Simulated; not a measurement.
# LaCsMg2O7, r2SCAN with spin-orbit coupling: a self-consistent calculation at fixed positions

Program: an electronic-structure code (development build), plane waves with its own PAW datasets. The cell is a known structure type with other elements put in, then strained and with its atoms displaced. It was generated, and needn't be a real material.

## Input

Lengths are in Å, energies in eV and positions fractional. Keys for the starting density, mixing and convergence are left out.

```yaml
crystal:
  lattice:
    - [3.784471, -0.002228, 0.00473]
    - [-0.002228, 3.779824, -0.002398]
    - [0.013507, -0.006847, 10.761177]
  atoms:
    - { symbol: La, position: [0.922061, 0.02242, 0.996074] }
    - { symbol: Cs, position: [0.045413, 0.990217, 0.527478] }
    - { symbol: Mg, position: [0.494517, 0.464889, 0.176895] }
    - { symbol: Mg, position: [0.515549, 0.553198, 0.801489] }
    - { symbol: O, position: [0.979934, 0.489386, 0.181315] }
    - { symbol: O, position: [0.519192, 0.977108, 0.157139] }
    - { symbol: O, position: [0.021575, 0.533911, 0.851089] }
    - { symbol: O, position: [0.508613, 0.989223, 0.841756] }
    - { symbol: O, position: [0.520412, 0.444067, 0.3558] }
    - { symbol: O, position: [0.534394, 0.46172, 0.627118] }
    - { symbol: O, position: [0.484564, 0.553574, 0.98073] }
kpoints:
  mp_grid: { grid: [5, 5, 2], shift: [0.0, 0.0, 0.5] }
magnetization:
  noncollinear: true
  spin_orbit: true
scf:
  occupations: { method: fermi_dirac, width: 0.0706 }
hamiltonian:
  pseudopotentials: { kind: paw_fr }
  xc: r2scan
basis:
  ecutwfc: 500
```

## Result

- Free energy: -19750.8274 eV per cell, -1795.5298 eV per atom (its zero depends on the PAW datasets)
- Energy extrapolated to zero smearing: -19750.6852 eV per cell
- Valence electrons: 82
- k-points at the start of the run: 25
- Spin: spinor wavefunctions, with every site's spin moment under 0.01 μB

Electrons near each atom are the smooth valence density's integral over a sphere (radii in Å: La 1.40, Cs 1.40, Mg 1.40, O 0.95). The spheres may overlap, only waves up to 11 Å⁻¹ are summed, and the values aren't ionic charges.

| Atom | Electrons |
|---|---|
| La 1 | 8.33 |
| Cs 2 | 6.68 |
| Mg 3 | 10.84 |
| Mg 4 | 11.03 |
| O 5 | 5.54 |
| O 6 | 5.63 |
| O 7 | 5.61 |
| O 8 | 5.67 |
| O 9 | 5.32 |
| O 10 | 5.45 |
| O 11 | 5.61 |

Long-wave Fourier components of the smooth valence density, as its integral over the cell times exp(-iG·r), in electrons:

| h k l | d, Å | Re | Im |
|---|---|---|---|
| 0 0 1 | 10.761 | 19.7 | 1.84 |
| 0 0 2 | 5.381 | -4.61 | -1.16 |
| 1 0 0 | 3.784 | -21.4 | 4.01 |
| 0 1 0 | 3.780 | -19.3 | 0.87 |
| 0 0 3 | 3.587 | -18.7 | 5.54 |
| 1 0 1 | 3.573 | -3.63 | 2.10 |
| 0 1 -1 | 3.568 | 3.01 | 2.72 |
| 1 0 -1 | 3.567 | -4.34 | 2.79 |
| 0 1 1 | 3.565 | -7.77 | 4.46 |
| 1 0 2 | 3.099 | 13.7 | 0.25 |
| 0 1 -2 | 3.095 | 17.9 | 0.81 |
| 1 0 -2 | 3.092 | 12.1 | -0.77 |
| 0 1 2 | 3.091 | 11.1 | -0.83 |
| 0 0 4 | 2.690 | -8.68 | 0.78 |

A later search on this cell and these settings reached a state 222 meV per atom lower, so the state above isn't the ground state.
